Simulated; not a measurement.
# Se2Sc2, revPBE: a self-consistent calculation at fixed positions

Program: an electronic-structure code (development build), plane waves with its own PAW datasets. The cell is disordered. It was generated, and needn't be a real material.

## Input

Lengths are in Å, energies in eV and positions fractional. Keys for the starting density, mixing and convergence are left out.

```yaml
crystal:
  lattice:
    - [5.295769, 0.442382, -0.228804]
    - [0.271969, 3.886932, -0.057285]
    - [0.145679, -0.425964, 4.493766]
  atoms:
    - { symbol: Se, position: [0.823618, 0.347449, 0.297612] }
    - { symbol: Se, position: [0.477515, 0.39444, 0.81705] }
    - { symbol: Sc, position: [0.876328, 0.809397, 0.817135] }
    - { symbol: Sc, position: [0.289482, 0.848541, 0.329577] }
kpoints:
  mp_grid: { grid: [4, 5, 4], shift: [0.5, 0.5, 0.0] }
magnetization:
  spin_polarized: false
scf:
  occupations: { method: fermi_dirac }
  lower_state_search: "off"
hamiltonian:
  pseudopotentials: { kind: paw }
  xc: revpbe
basis:
  ecutwfc: 420
```

## Result

- Free energy: -15228.0786 eV per cell, -3807.0197 eV per atom (its zero depends on the PAW datasets)
- Energy extrapolated to zero smearing: -15227.9948 eV per cell
- Valence electrons: 54
- k-points at the start of the run: 40
- Spin: not polarised

Electrons near each atom are the smooth valence density's integral over a sphere (radii in Å: Se 1.40, Sc 1.40). The spheres may overlap, only waves up to 11 Å⁻¹ are summed, and the values aren't ionic charges.

| Atom | Electrons |
|---|---|
| Se 1 | 15.04 |
| Se 2 | 15.05 |
| Sc 3 | 9.44 |
| Sc 4 | 9.36 |

Long-wave Fourier components of the smooth valence density, as the integral over the cell of the density times exp(-iG·r), in electrons:

| h k l | d, Å | Re | Im |
|---|---|---|---|
| 1 0 0 | 5.256 | -3.41 | 8.12 |
| 0 0 1 | 4.491 | 0.95 | -0.25 |
| 0 1 0 | 3.830 | -9.94 | -4.72 |
| 1 0 -1 | 3.418 | -4.72 | 11.2 |
| 1 0 1 | 3.410 | -2.25 | -8.28 |
| 1 1 0 | 3.347 | 15.4 | -0.74 |
| 0 1 -1 | 3.078 | 0.82 | 2.85 |
| 1 -1 0 | 2.893 | -1.35 | -11.5 |
| 1 1 -1 | 2.812 | 23.3 | 13.9 |
| 0 1 1 | 2.774 | -5.39 | -2.95 |
| 2 0 0 | 2.628 | -1.25 | 18.9 |
| 1 1 1 | 2.571 | -24.0 | 6.07 |
| 1 -1 1 | 2.523 | 13.9 | 24.1 |
| 1 -1 -1 | 2.350 | 6.84 | -25.3 |

This state isn't known to be the ground state.
